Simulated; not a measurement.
# H4Y4C2, a composed functional: a self-consistent calculation at fixed positions

Program: an electronic-structure code (development build), plane waves with its own PAW datasets. The cell is strained, with displaced atoms. It was generated, and needn't be a real material.

## Input

Lengths are in Å, energies in eV and positions fractional. Keys for the starting density, mixing and convergence are left out.

```yaml
crystal:
  lattice:
    - [5.615205, 3.105229, 0.026293]
    - [-1.895285, 3.146018, 0.047377]
    - [-0.017295, 0.079765, 6.064898]
  atoms:
    - { symbol: H, position: [0.164401, 0.499067, 0.600339] }
    - { symbol: H, position: [0.660952, 0.002625, 0.61077] }
    - { symbol: H, position: [0.333994, 0.992868, 0.393188] }
    - { symbol: H, position: [0.832888, 0.496646, 0.396336] }
    - { symbol: "Y", position: [0.17416, 0.4938, 0.241385] }
    - { symbol: "Y", position: [0.681158, 0.003549, 0.212329] }
    - { symbol: "Y", position: [0.345542, 0.99454, 0.778395] }
    - { symbol: "Y", position: [0.837806, 0.47218, 0.772882] }
    - { symbol: C, position: [0.007266, 0.984665, 0.994528] }
    - { symbol: C, position: [0.516655, 0.492183, 0.998151] }
kpoints:
  mp_grid: { grid: [3, 5, 3], shift: [0.0, 0.5, 0.0] }
magnetization:
  spin_polarized: false
scf:
  occupations: { method: fermi_dirac }
  lower_state_search: "off"
hamiltonian:
  pseudopotentials: { kind: paw }
  xc: { exchange: rpw86, correlation: pbe }
basis:
  ecutwfc: 420
```

## Result

- Free energy: -16127.2076 eV per cell, -1612.7208 eV per atom (its zero depends on the PAW datasets)
- Energy extrapolated to zero smearing: -16127.1869 eV per cell
- Valence electrons: 56
- k-points at the start of the run: 23
- Spin: not polarised

Electrons near each atom are the smooth valence density's integral over a sphere (radii in Å: H 0.66, Y 1.40, C 1.06). The spheres may overlap, only waves up to 11 Å⁻¹ are summed, and the values aren't ionic charges.

| Atom | Electrons |
|---|---|
| H 1 | 0.70 |
| H 2 | 0.69 |
| H 3 | 0.69 |
| H 4 | 0.69 |
| Y 5 | 8.88 |
| Y 6 | 8.95 |
| Y 7 | 8.91 |
| Y 8 | 8.94 |
| C 9 | 3.67 |
| C 10 | 3.70 |

Long-wave Fourier components of the smooth valence density, as its integral over the cell times exp(-iG·r), in electrons:

| h k l | d, Å | Re | Im |
|---|---|---|---|
| 1 0 0 | 6.412 | -0.02 | 0.65 |
| 0 0 1 | 6.063 | 9.96 | 0.22 |
| 1 0 1 | 4.425 | -1.04 | 0.69 |
| 1 0 -1 | 4.386 | -0.42 | 1.87 |
| 0 1 0 | 3.669 | 0.09 | -1.16 |
| 1 -1 0 | 3.237 | -8.55 | 0.61 |
| 2 0 0 | 3.206 | -7.85 | 0.54 |
| 0 1 1 | 3.176 | 1.70 | 0.26 |
| 1 1 0 | 3.135 | -6.35 | 0.02 |
| 0 1 -1 | 3.104 | 0.77 | -0.30 |
| 0 0 2 | 3.032 | -14.3 | 0.59 |
| 1 -1 -1 | 2.878 | -10.6 | 1.20 |
| 2 0 1 | 2.845 | -10.6 | 1.86 |
| 1 -1 1 | 2.834 | 19.1 | -2.47 |

This state isn't known to be the ground state.
